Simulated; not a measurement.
# Si2Ru2Lu, PBE: a self-consistent calculation at fixed positions

Program: an electronic-structure code (development build), plane waves with its own PAW datasets. The cell is a known structure type with other elements put in, at an estimated volume. It was generated, and needn't be a real material.

## Input

Lengths are in Å, energies in eV and positions fractional. Keys for the starting density, mixing and convergence are left out.

```yaml
crystal:
  lattice:
    - [0.0, 3.98802, 0.0]
    - [3.98802, 0.0, 0.0]
    - [1.99401, 1.99401, -4.848432]
  atoms:
    - { symbol: Si, position: [0.375, 0.375, 0.25] }
    - { symbol: Si, position: [0.625, 0.625, 0.75] }
    - { symbol: Ru, position: [0.75, 0.25, 0.5] }
    - { symbol: Ru, position: [0.25, 0.75, 0.5] }
    - { symbol: Lu, position: [0.0, 0.0, 0.0] }
kpoints:
  mp_grid: { grid: [5, 5, 4], shift: [0.5, 0.5, 0.0] }
magnetization:
  spin_polarized: false
scf:
  occupations: { method: fermi_dirac }
  lower_state_search: "off"
hamiltonian:
  pseudopotentials: { kind: paw }
  xc: pbe
basis:
  ecutwfc: 420
```

## Result

- Free energy: -27765.5139 eV per cell, -5553.1028 eV per atom (its zero depends on the PAW datasets)
- Energy extrapolated to zero smearing: -27765.4727 eV per cell
- Valence electrons: 65
- k-points at the start of the run: 33
- Spin: not polarised

Electrons near each atom are the smooth valence density's integral over a sphere (radii in Å: Si 1.40, Ru 1.40, Lu 1.40). The spheres may overlap, only waves up to 11 Å⁻¹ are summed, and the values aren't ionic charges.

| Atom | Electrons |
|---|---|
| Si 1 | 4.23 |
| Si 2 | 4.23 |
| Ru 3 | 15.66 |
| Ru 4 | 15.66 |
| Lu 5 | 22.87 |

Long-wave Fourier components of the smooth valence density, as its integral over the cell times exp(-iG·r), in electrons:

| h k l | d, Å | Re | Im |
|---|---|---|---|
| 0 0 1 | 4.848 | -5.08 | 0.00 |
| 0 1 0 | 3.688 | 16.6 | 0.00 |
| 0 1 1 | 3.688 | 16.6 | 0.00 |
| 1 0 0 | 3.688 | 16.6 | 0.00 |
| 1 0 1 | 3.688 | 16.6 | 0.00 |
| 1 1 1 | 2.820 | 0.10 | 0.00 |
| 1 -1 0 | 2.820 | 0.10 | 0.00 |
| 0 1 2 | 2.511 | 16.1 | 0.00 |
| 0 1 -1 | 2.511 | 16.1 | 0.00 |
| 1 0 2 | 2.511 | 16.1 | 0.00 |
| 1 0 -1 | 2.511 | 16.1 | 0.00 |
| 1 1 0 | 2.438 | 30.3 | 0.00 |
| 1 1 2 | 2.438 | 30.3 | 0.00 |
| 1 -1 1 | 2.438 | 30.3 | 0.00 |

This state isn't known to be the ground state.
